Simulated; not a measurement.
# Cu4NiSi2S7, r2SCAN: a self-consistent calculation at fixed positions

Program: an electronic-structure code (development build), plane waves with its own PAW datasets. The cell is disordered. It was generated, and needn't be a real material.

## Input

Lengths are in Å, energies in eV and positions fractional. Keys for the starting density, mixing and convergence are left out.

```yaml
crystal:
  lattice:
    - [6.368446, -1.291286, 0.607865]
    - [-1.56052, 7.12879, 0.878092]
    - [-0.62264, -0.163087, 6.200748]
  atoms:
    - { symbol: Cu, position: [0.734268, 0.340901, 0.597111] }
    - { symbol: Cu, position: [0.303422, 0.493168, 0.562566] }
    - { symbol: Ni, position: [0.758252, 0.740357, 0.60802] }
    - { symbol: Cu, position: [0.042069, 0.669366, 0.308289] }
    - { symbol: Cu, position: [0.36531, 0.614024, 0.013221] }
    - { symbol: Si, position: [0.773286, 0.503934, 0.978862] }
    - { symbol: Si, position: [0.368872, 4.2e-05, 0.094435] }
    - { symbol: S, position: [0.034116, 0.259287, 0.903403] }
    - { symbol: S, position: [0.060182, 0.050956, 0.355468] }
    - { symbol: S, position: [0.764681, 0.184898, 0.226767] }
    - { symbol: S, position: [0.290201, 0.116683, 0.695926] }
    - { symbol: S, position: [0.654123, 0.984834, 0.826703] }
    - { symbol: S, position: [0.451423, 0.32071, 0.266284] }
    - { symbol: S, position: [0.968776, 0.889523, 0.959014] }
kpoints:
  mp_grid: { grid: [3, 3, 3], shift: [0.0, 0.5, 0.5] }
magnetization:
  spin_polarized: false
scf:
  occupations: { method: fermi_dirac }
  lower_state_search: "off"
hamiltonian:
  pseudopotentials: { kind: paw }
  xc: r2scan
basis:
  ecutwfc: 500
```

## Result

- Free energy: -39977.4015 eV per cell, -2855.5287 eV per atom (its zero depends on the PAW datasets)
- Energy extrapolated to zero smearing: -39977.2547 eV per cell
- Valence electrons: 144
- k-points at the start of the run: 14
- Spin: not polarised

Electrons near each atom are the smooth valence density's integral over a sphere (radii in Å: Cu 1.40, Ni 1.38, Si 1.40, S 1.32). The spheres may overlap, only waves up to 11 Å⁻¹ are summed, and the values aren't ionic charges.

| Atom | Electrons |
|---|---|
| Cu 1 | 18.08 |
| Cu 2 | 18.00 |
| Ni 3 | 17.04 |
| Cu 4 | 18.12 |
| Cu 5 | 17.99 |
| Si 6 | 2.88 |
| Si 7 | 2.98 |
| S 8 | 5.11 |
| S 9 | 5.10 |
| S 10 | 5.15 |
| S 11 | 5.08 |
| S 12 | 5.16 |
| S 13 | 5.18 |
| S 14 | 5.20 |

Long-wave Fourier components of the smooth valence density, as its integral over the cell times exp(-iG·r), in electrons:

| h k l | d, Å | Re | Im |
|---|---|---|---|
| 0 1 0 | 6.722 | -33.7 | 13.0 |
| 0 0 1 | 6.186 | -20.7 | 7.62 |
| 1 0 0 | 6.008 | 3.00 | 1.23 |
| 1 -1 0 | 5.727 | 3.49 | 4.65 |
| 0 1 1 | 4.864 | 24.0 | 5.91 |
| 1 0 1 | 4.419 | -24.2 | -31.7 |
| 1 -1 -1 | 4.332 | 6.82 | 2.99 |
| 0 1 -1 | 4.293 | 6.54 | 7.28 |
| 1 0 -1 | 4.208 | 9.31 | -1.84 |
| 1 -1 1 | 4.083 | -16.3 | 32.4 |
| 1 1 0 | 3.802 | 16.9 | 24.9 |
| 1 -2 0 | 3.591 | 12.0 | -29.0 |
| 1 1 1 | 3.396 | 26.5 | -16.8 |
| 0 2 0 | 3.361 | -9.38 | -15.3 |

This state isn't known to be the ground state.
